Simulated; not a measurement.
# F6CoSn, r2SCAN: a self-consistent calculation at fixed positions

Program: an electronic-structure code (development build), plane waves with its own PAW datasets. The cell is strained, with displaced atoms. It was generated, and needn't be a real material.

## Input

Lengths are in Å, energies in eV and positions fractional. Keys for the starting density, mixing and convergence are left out.

```yaml
crystal:
  lattice:
    - [5.315694, 0.012921, 0.025378]
    - [-2.646657, 4.546462, -0.010047]
    - [0.015158, -3.032559, 4.736224]
  atoms:
    - { symbol: F, position: [0.417544, 0.22315, 0.259808] }
    - { symbol: F, position: [0.950099, 0.46506, 0.264735] }
    - { symbol: F, position: [0.820247, 0.795245, 0.2048] }
    - { symbol: F, position: [0.553196, 0.771925, 0.718594] }
    - { symbol: F, position: [0.919456, 0.486501, 0.740357] }
    - { symbol: F, position: [0.164124, 0.132408, 0.751808] }
    - { symbol: Co, position: [0.526505, 0.00933, 0.511955] }
    - { symbol: Sn, position: [0.996177, 0.01641, 0.046331] }
kpoints:
  mp_grid: { grid: [4, 5, 4], shift: [0.0, 0.5, 0.5] }
magnetization:
  spin_polarized: false
scf:
  occupations: { method: fermi_dirac }
  lower_state_search: "off"
hamiltonian:
  pseudopotentials: { kind: paw }
  xc: r2scan
basis:
  ecutwfc: 500
```

## Result

- Free energy: -16024.6468 eV per cell, -2003.0808 eV per atom (its zero depends on the PAW datasets)
- Energy extrapolated to zero smearing: -16024.5541 eV per cell
- Valence electrons: 73
- k-points at the start of the run: 40
- Spin: not polarised

Electrons near each atom are the smooth valence density's integral over a sphere (radii in Å: F 0.96, Co 1.39, Sn 1.40). The spheres may overlap, only waves up to 11 Å⁻¹ are summed, and the values aren't ionic charges.

| Atom | Electrons |
|---|---|
| F 1 | 6.70 |
| F 2 | 6.63 |
| F 3 | 6.87 |
| F 4 | 6.65 |
| F 5 | 6.67 |
| F 6 | 6.66 |
| Co 7 | 15.69 |
| Sn 8 | 12.80 |

Long-wave Fourier components of the smooth valence density, as the integral over the cell of the density times exp(-iG·r), in electrons:

| h k l | d, Å | Re | Im |
|---|---|---|---|
| 0 0 1 | 4.738 | -5.19 | -1.62 |
| 1 0 0 | 4.388 | 2.16 | 6.85 |
| 1 -1 0 | 4.350 | -0.42 | -2.34 |
| 0 1 -1 | 4.335 | -0.31 | 0.34 |
| 1 -1 1 | 3.864 | 15.6 | -5.15 |
| 1 0 -1 | 3.846 | 19.4 | 2.78 |
| 0 1 0 | 3.836 | 18.5 | -2.31 |
| 1 0 1 | 2.824 | 24.1 | -4.32 |
| 0 1 -2 | 2.800 | 16.8 | 7.35 |
| 1 -1 -1 | 2.797 | 29.0 | 2.14 |
| 2 -1 0 | 2.658 | 8.72 | -9.85 |
| 1 1 -1 | 2.641 | 2.06 | -1.60 |
| 1 -2 1 | 2.630 | 7.94 | -0.11 |
| 1 -1 2 | 2.424 | -5.14 | 1.03 |

This state isn't known to be the ground state. Spin polarisation was switched off, and a magnetic state may lie much lower.
